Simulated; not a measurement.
# C2H4Cl2S2, a composed functional: a self-consistent calculation at fixed positions

Program: an electronic-structure code (development build), plane waves with its own PAW datasets. The cell is disordered. It was generated, and needn't be a real material.

## Input

Lengths are in Å, energies in eV and positions fractional. Keys for the starting density, mixing and convergence are left out.

```yaml
crystal:
  lattice:
    - [5.450486, -1.51086, 0.194986]
    - [-0.324918, 5.74941, 1.017754]
    - [-0.675852, -0.498535, 5.554332]
  atoms:
    - { symbol: C, position: [0.097232, 0.967869, 0.646494] }
    - { symbol: C, position: [0.670503, 0.026559, 0.740065] }
    - { symbol: H, position: [0.322712, 0.727364, 0.220793] }
    - { symbol: H, position: [0.413633, 0.017667, 0.416928] }
    - { symbol: H, position: [0.825159, 0.418745, 0.875688] }
    - { symbol: H, position: [0.65278, 0.879333, 0.383654] }
    - { symbol: Cl, position: [0.914782, 0.784496, 0.104041] }
    - { symbol: Cl, position: [0.395724, 0.228967, 0.023016] }
    - { symbol: S, position: [0.95245, 0.283197, 0.285343] }
    - { symbol: S, position: [0.545186, 0.447262, 0.513731] }
kpoints:
  mp_grid: { grid: [4, 3, 3], shift: [0.5, 0.0, 0.0] }
magnetization:
  spin_polarized: false
scf:
  occupations: { method: fermi_dirac }
  lower_state_search: "off"
hamiltonian:
  pseudopotentials: { kind: paw }
  xc: { exchange: r2scan, correlation: pbe }
basis:
  ecutwfc: 500
```

## Result

- Free energy: -4520.9269 eV per cell, -452.0927 eV per atom (its zero depends on the PAW datasets)
- Energy extrapolated to zero smearing: -4520.8152 eV per cell
- Valence electrons: 38
- k-points at the start of the run: 18
- Spin: not polarised

Electrons near each atom are the smooth valence density's integral over a sphere (radii in Å: C 1.06, H 0.66, Cl 1.28, S 1.32). The spheres may overlap, only waves up to 11 Å⁻¹ are summed, and the values aren't ionic charges.

| Atom | Electrons |
|---|---|
| C 1 | 2.77 |
| C 2 | 2.79 |
| H 3 | 0.37 |
| H 4 | 0.39 |
| H 5 | 0.36 |
| H 6 | 0.39 |
| Cl 7 | 6.01 |
| Cl 8 | 6.01 |
| S 9 | 4.73 |
| S 10 | 4.74 |

Long-wave Fourier components of the smooth valence density, as its integral over the cell times exp(-iG·r), in electrons:

| h k l | d, Å | Re | Im |
|---|---|---|---|
| 0 0 1 | 5.591 | 1.86 | -3.81 |
| 0 1 0 | 5.543 | 3.56 | -5.14 |
| 1 0 0 | 5.378 | 0.27 | 3.25 |
| 1 -1 0 | 4.634 | 6.04 | -6.63 |
| 0 1 1 | 4.098 | 1.87 | 3.82 |
| 1 0 -1 | 3.938 | 1.86 | 2.87 |
| 1 0 1 | 3.817 | 1.86 | -5.00 |
| 0 1 -1 | 3.792 | 1.76 | -3.06 |
| 1 -1 -1 | 3.741 | 0.47 | -4.34 |
| 1 -1 1 | 3.417 | 1.86 | -4.28 |
| 1 1 0 | 3.377 | -0.04 | 4.15 |
| 1 1 1 | 2.926 | -6.70 | 7.25 |
| 1 1 -1 | 2.856 | -4.39 | 3.35 |
| 1 -2 0 | 2.844 | -1.55 | -1.01 |

This state isn't known to be the ground state.
